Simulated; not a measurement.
# Tm2O8Bi2, r2SCAN: a self-consistent calculation at fixed positions

Program: an electronic-structure code (development build), plane waves with its own PAW datasets. The cell is a known structure type with other elements put in, then strained and with its atoms displaced. It was generated, and needn't be a real material.

## Input

Lengths are in Å, energies in eV and positions fractional. Keys for the starting density, mixing and convergence are left out.

```yaml
crystal:
  lattice:
    - [-3.928825, 3.941305, 3.461057]
    - [3.832542, -4.094375, 3.525663]
    - [3.717707, 3.883257, -3.635201]
  atoms:
    - { symbol: Tm, position: [0.886622, 0.145955, 0.751777] }
    - { symbol: Tm, position: [0.123394, 0.859612, 0.242114] }
    - { symbol: O, position: [0.627669, 0.188807, 0.448153] }
    - { symbol: O, position: [0.197334, 0.260073, 0.559127] }
    - { symbol: O, position: [0.267503, 0.210737, 0.070567] }
    - { symbol: O, position: [0.215213, 0.63405, 0.950135] }
    - { symbol: O, position: [0.363994, 0.811461, 0.568847] }
    - { symbol: O, position: [0.80339, 0.367515, 0.050376] }
    - { symbol: O, position: [0.739045, 0.808265, 0.933489] }
    - { symbol: O, position: [0.812385, 0.738842, 0.446044] }
    - { symbol: Bi, position: [0.613885, 0.374842, 0.244292] }
    - { symbol: Bi, position: [0.36533, 0.611469, 0.75329] }
kpoints:
  mp_grid: { grid: [4, 4, 4], shift: [0.0, 0.5, 0.5] }
magnetization:
  spin_polarized: false
scf:
  occupations: { method: fermi_dirac, width: 0.0338 }
  lower_state_search: standard
hamiltonian:
  pseudopotentials: { kind: paw }
  xc: r2scan
basis:
  ecutwfc: 500
```

## Result

- Free energy: -55210.3760 eV per cell, -4600.8647 eV per atom (its zero depends on the PAW datasets)
- Energy extrapolated to zero smearing: -55210.2779 eV per cell
- Valence electrons: 124
- k-points at the start of the run: 32
- Spin: not polarised

Electrons near each atom are the smooth valence density's integral over a sphere (radii in Å: Tm 1.40, O 0.95, Bi 1.40). The spheres may overlap, only waves up to 11 Å⁻¹ are summed, and the values aren't ionic charges.

| Atom | Electrons |
|---|---|
| Tm 1 | 20.52 |
| Tm 2 | 20.49 |
| O 3 | 5.59 |
| O 4 | 5.81 |
| O 5 | 5.80 |
| O 6 | 5.81 |
| O 7 | 5.58 |
| O 8 | 5.65 |
| O 9 | 5.68 |
| O 10 | 5.75 |
| Bi 11 | 13.76 |
| Bi 12 | 13.95 |

Long-wave Fourier components of the smooth valence density, as its integral over the cell times exp(-iG·r), in electrons:

| h k l | d, Å | Re | Im |
|---|---|---|---|
| 1 -1 0 | 5.582 | -1.81 | 0.39 |
| 0 1 -1 | 5.325 | -15.1 | 1.23 |
| 0 0 1 | 5.279 | 1.73 | 0.62 |
| 1 0 -1 | 5.200 | 10.6 | -1.87 |
| 1 0 0 | 5.090 | 10.9 | -2.38 |
| 0 1 0 | 5.046 | 6.83 | -1.28 |
| 1 -1 1 | 3.905 | -60.3 | 0.35 |
| 1 -1 -1 | 3.770 | 59.2 | 0.98 |
| 1 1 -1 | 3.490 | -2.71 | -0.18 |
| 1 -2 1 | 3.199 | 7.82 | -0.20 |
| 2 -1 0 | 3.130 | -0.30 | 1.76 |
| 2 -1 -1 | 3.118 | -1.20 | -3.01 |
| 0 1 -2 | 3.115 | 0.97 | 1.10 |
| 1 -2 0 | 3.099 | -6.09 | 0.04 |

This state isn't known to be the ground state.
